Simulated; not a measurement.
# TeO5, r2SCAN: a self-consistent calculation at fixed positions

Program: an electronic-structure code (development build), plane waves with its own PAW datasets. The system is an isolated atom, molecule or cluster in a periodic box.

## Input

Lengths are in Å, energies in eV and positions fractional. Keys for the starting density, mixing and convergence are left out.

```yaml
crystal:
  lattice:
    - [14.002363, 0.0, 0.0]
    - [0.0, 13.474527, 0.0]
    - [0.0, 0.0, 13.845186]
  atoms:
    - { symbol: Te, position: [0.52202631, 0.493882833, 0.505030501] }
    - { symbol: O, position: [0.389369696, 0.493178482, 0.485348161] }
    - { symbol: O, position: [0.578360783, 0.595377568, 0.593249206] }
    - { symbol: O, position: [0.610630304, 0.404622432, 0.448310718] }
    - { symbol: O, position: [0.539296848, 0.586886969, 0.393790011] }
    - { symbol: O, position: [0.51327936, 0.406594735, 0.606209989] }
kpoints:
  mp_grid: { grid: [1, 1, 1], shift: [0.0, 0.0, 0.0] }
magnetization:
  spin_polarized: false
scf:
  occupations: { method: fermi_dirac }
  lower_state_search: "off"
hamiltonian:
  pseudopotentials: { kind: paw }
  xc: r2scan
basis:
  ecutwfc: 500
```

## Result

- Free energy: -9818.9744 eV per cell, -1636.4957 eV per atom (its zero depends on the PAW datasets)
- Energy extrapolated to zero smearing: -9818.8408 eV per cell
- Valence electrons: 46
- k-points at the start of the run: 1
- Spin: not polarised

Electrons near each atom are the smooth valence density's integral over a sphere (radii in Å: Te 1.40, O 0.95). The spheres may overlap, only waves up to 11 Å⁻¹ are summed, and the values aren't ionic charges.

| Atom | Electrons |
|---|---|
| Te 1 | 15.09 |
| O 2 | 5.47 |
| O 3 | 5.35 |
| O 4 | 5.44 |
| O 5 | 5.34 |
| O 6 | 5.49 |

Long-wave Fourier components of the smooth valence density, as its integral over the cell times exp(-iG·r), in electrons:

| h k l | d, Å | Re | Im |
|---|---|---|---|
| 1 0 0 | 14.002 | -41.1 | 6.87 |
| 0 0 1 | 13.845 | -41.0 | 1.33 |
| 0 1 0 | 13.475 | -40.9 | -1.05 |
| 1 0 1 | 9.845 | 36.4 | -7.23 |
| 1 0 -1 | 9.845 | 36.8 | -4.08 |
| 1 1 0 | 9.709 | 36.7 | -4.61 |
| 1 -1 0 | 9.709 | 36.6 | -5.93 |
| 0 1 1 | 9.656 | 37.8 | 0.39 |
| 0 1 -1 | 9.656 | 35.8 | 2.34 |
| 1 1 1 | 7.949 | -34.3 | 3.65 |
| 1 1 -1 | 7.949 | -31.9 | 3.04 |
| 1 -1 1 | 7.949 | -31.0 | 7.31 |
| 1 -1 -1 | 7.949 | -34.2 | 3.12 |
| 2 0 0 | 7.001 | 29.0 | -12.2 |

This state isn't known to be the ground state.
